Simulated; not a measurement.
# S4GeHgCu2, BLYP: a self-consistent calculation at fixed positions

Program: an electronic-structure code (development build), plane waves with its own PAW datasets. The cell matches entry 1532032 of the Crystallography Open Database, at 0.980 times its volume per atom.

## Input

Lengths are in Å, energies in eV and positions fractional. Keys for the starting density, mixing and convergence are left out.

```yaml
crystal:
  lattice:
    - [0.0, 5.450326, 0.0]
    - [5.450326, 0.0, 0.0]
    - [2.725163, 2.725163, -5.235633]
  atoms:
    - { symbol: S, position: [0.4, 0.4, 0.7358] }
    - { symbol: S, position: [0.6, 0.1358, 0.2642] }
    - { symbol: S, position: [0.8642, 0.8642, 0.7358] }
    - { symbol: S, position: [0.1358, 0.6, 0.2642] }
    - { symbol: Ge, position: [0.5, 0.5, 0.0] }
    - { symbol: Hg, position: [0.0, 0.0, 0.0] }
    - { symbol: Cu, position: [0.75, 0.25, 0.5] }
    - { symbol: Cu, position: [0.25, 0.75, 0.5] }
kpoints:
  mp_grid: { grid: [4, 4, 4], shift: [0.0, 0.0, 0.0] }
magnetization:
  spin_polarized: false
scf:
  occupations: { method: fermi_dirac }
  lower_state_search: "off"
hamiltonian:
  pseudopotentials: { kind: paw }
  xc: blyp
basis:
  ecutwfc: 420
```

## Result

- Free energy: -35042.8102 eV per cell, -4380.3513 eV per atom (its zero depends on the PAW datasets)
- Energy extrapolated to zero smearing: -35042.8041 eV per cell
- Valence electrons: 96
- k-points at the start of the run: 13
- Spin: not polarised

Electrons near each atom are the smooth valence density's integral over a sphere (radii in Å: S 1.32, Ge 1.40, Hg 1.40, Cu 1.40). The spheres may overlap, only waves up to 11 Å⁻¹ are summed, and the values aren't ionic charges.

| Atom | Electrons |
|---|---|
| S 1 | 5.50 |
| S 2 | 5.50 |
| S 3 | 5.50 |
| S 4 | 5.50 |
| Ge 5 | 13.30 |
| Hg 6 | 18.76 |
| Cu 7 | 18.83 |
| Cu 8 | 18.83 |

Long-wave Fourier components of the smooth valence density, as its integral over the cell times exp(-iG·r), in electrons:

| h k l | d, Å | Re | Im |
|---|---|---|---|
| 0 0 1 | 5.236 | -7.25 | 0.00 |
| 0 1 0 | 4.835 | 3.33 | 0.00 |
| 0 1 1 | 4.835 | 3.33 | 0.00 |
| 1 0 0 | 4.835 | 3.33 | 0.00 |
| 1 0 1 | 4.835 | 3.33 | 0.00 |
| 1 1 1 | 3.854 | -6.35 | 0.00 |
| 1 -1 0 | 3.854 | -6.35 | 0.00 |
| 1 1 0 | 3.104 | 52.2 | 11.0 |
| 1 1 2 | 3.104 | 52.2 | -11.0 |
| 1 -1 1 | 3.104 | 52.2 | 11.0 |
| 1 -1 -1 | 3.104 | 52.2 | -11.0 |
| 0 1 2 | 2.939 | 3.77 | 0.00 |
| 0 1 -1 | 2.939 | 3.77 | 0.00 |
| 1 0 2 | 2.939 | 3.77 | 0.00 |

This state isn't known to be the ground state.
